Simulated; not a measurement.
# P4Fe4Se12S, a composed functional: a self-consistent calculation at fixed positions

Program: an electronic-structure code (development build), plane waves with its own PAW datasets. The cell is a crystal's, with a point defect. It was generated, and needn't be a real material.

## Input

Lengths are in Å, energies in eV and positions fractional. Keys for the starting density, mixing and convergence are left out.

```yaml
crystal:
  lattice:
    - [9.535713, 5.302134, 0.034034]
    - [-3.284618, 5.485812, 0.053835]
    - [-3.242024, 1.918682, 6.640158]
  atoms:
    - { symbol: P, position: [0.273684, 0.193112, 0.66762] }
    - { symbol: P, position: [0.795161, 0.632779, 0.727617] }
    - { symbol: Fe, position: [0.41045, 0.764478, 0.481263] }
    - { symbol: Fe, position: [0.925671, 0.243735, 0.485798] }
    - { symbol: Fe, position: [0.073103, 0.745215, 0.4906] }
    - { symbol: Fe, position: [0.587409, 0.262425, 0.507418] }
    - { symbol: Se, position: [0.302786, 0.753773, 0.771371] }
    - { symbol: Se, position: [0.780225, 0.279925, 0.75926] }
    - { symbol: Se, position: [0.468574, 0.308573, 0.741478] }
    - { symbol: Se, position: [0.989533, 0.80275, 0.739116] }
    - { symbol: Se, position: [0.116517, 0.300677, 0.7483] }
    - { symbol: Se, position: [0.605906, 0.833669, 0.738582] }
    - { symbol: P, position: [0.236361, 0.330527, 0.352711] }
    - { symbol: P, position: [0.722056, 0.845996, 0.321943] }
    - { symbol: Se, position: [0.209864, 0.714139, 0.221004] }
    - { symbol: Se, position: [0.714108, 0.217016, 0.257015] }
    - { symbol: Se, position: [0.061436, 0.233876, 0.238124] }
    - { symbol: Se, position: [0.526601, 0.706338, 0.233511] }
    - { symbol: Se, position: [0.357734, 0.230208, 0.228363] }
    - { symbol: Se, position: [0.863563, 0.728267, 0.236312] }
    - { symbol: S, position: [0.299535, 0.863944, 0.969418] }
kpoints:
  mp_grid: { grid: [2, 3, 3], shift: [0.0, 0.5, 0.5] }
magnetization:
  spin_polarized: false
scf:
  occupations: { method: cold, width: 0.0132 }
  lower_state_search: "off"
hamiltonian:
  pseudopotentials: { kind: paw }
  xc: { exchange: { rpbe: 0.65, rpw86: 0.35 }, correlation: pbe }
total_charge: 1
basis:
  ecutwfc: 420
```

## Result

- Free energy: -87745.5202 eV per cell, -4178.3581 eV per atom (its zero depends on the PAW datasets)
- Energy extrapolated to zero smearing: -87745.5198 eV per cell
- Valence electrons: 281
- k-points at the start of the run: 10
- Spin: not polarised

Electrons near each atom are the smooth valence density's integral over a sphere (radii in Å: P 1.39, Fe 1.40, Se 1.40, S 1.32). The spheres may overlap, only waves up to 11 Å⁻¹ are summed, and the values aren't ionic charges.

| Atom | Electrons |
|---|---|
| P 1 | 5.17 |
| P 2 | 4.55 |
| Fe 3 | 15.21 |
| Fe 4 | 15.19 |
| Fe 5 | 15.23 |
| Fe 6 | 15.36 |
| Se 7 | 15.37 |
| Se 8 | 15.02 |
| Se 9 | 14.98 |
| Se 10 | 14.93 |
| Se 11 | 15.03 |
| Se 12 | 14.82 |
| P 13 | 5.58 |
| P 14 | 4.88 |
| Se 15 | 15.23 |
| Se 16 | 15.01 |
| Se 17 | 15.13 |
| Se 18 | 14.94 |
| Se 19 | 15.14 |
| Se 20 | 15.11 |
| S 21 | 5.97 |

Long-wave Fourier components of the smooth valence density, as its integral over the cell times exp(-iG·r), in electrons:

| h k l | d, Å | Re | Im |
|---|---|---|---|
| 1 0 0 | 10.534 | -2.71 | -11.2 |
| 0 0 1 | 6.618 | -53.0 | -1.32 |
| 1 0 -1 | 6.399 | -1.55 | -5.19 |
| 0 1 1 | 5.793 | 2.91 | 9.57 |
| 0 1 0 | 5.716 | -0.42 | 1.24 |
| 1 -1 -1 | 5.399 | 7.91 | 8.75 |
| 2 0 0 | 5.267 | 13.9 | -2.14 |
| 1 1 0 | 5.221 | 22.9 | 1.11 |
| 1 0 1 | 5.046 | -3.62 | -10.0 |
| 1 -1 0 | 4.848 | -24.3 | 6.82 |
| 1 1 1 | 4.805 | -20.0 | 0.32 |
| 2 0 -1 | 4.766 | -35.5 | -5.88 |
| 2 -1 -1 | 4.194 | -6.61 | 1.57 |
| 2 1 0 | 4.056 | -10.8 | 5.62 |

This state isn't known to be the ground state.
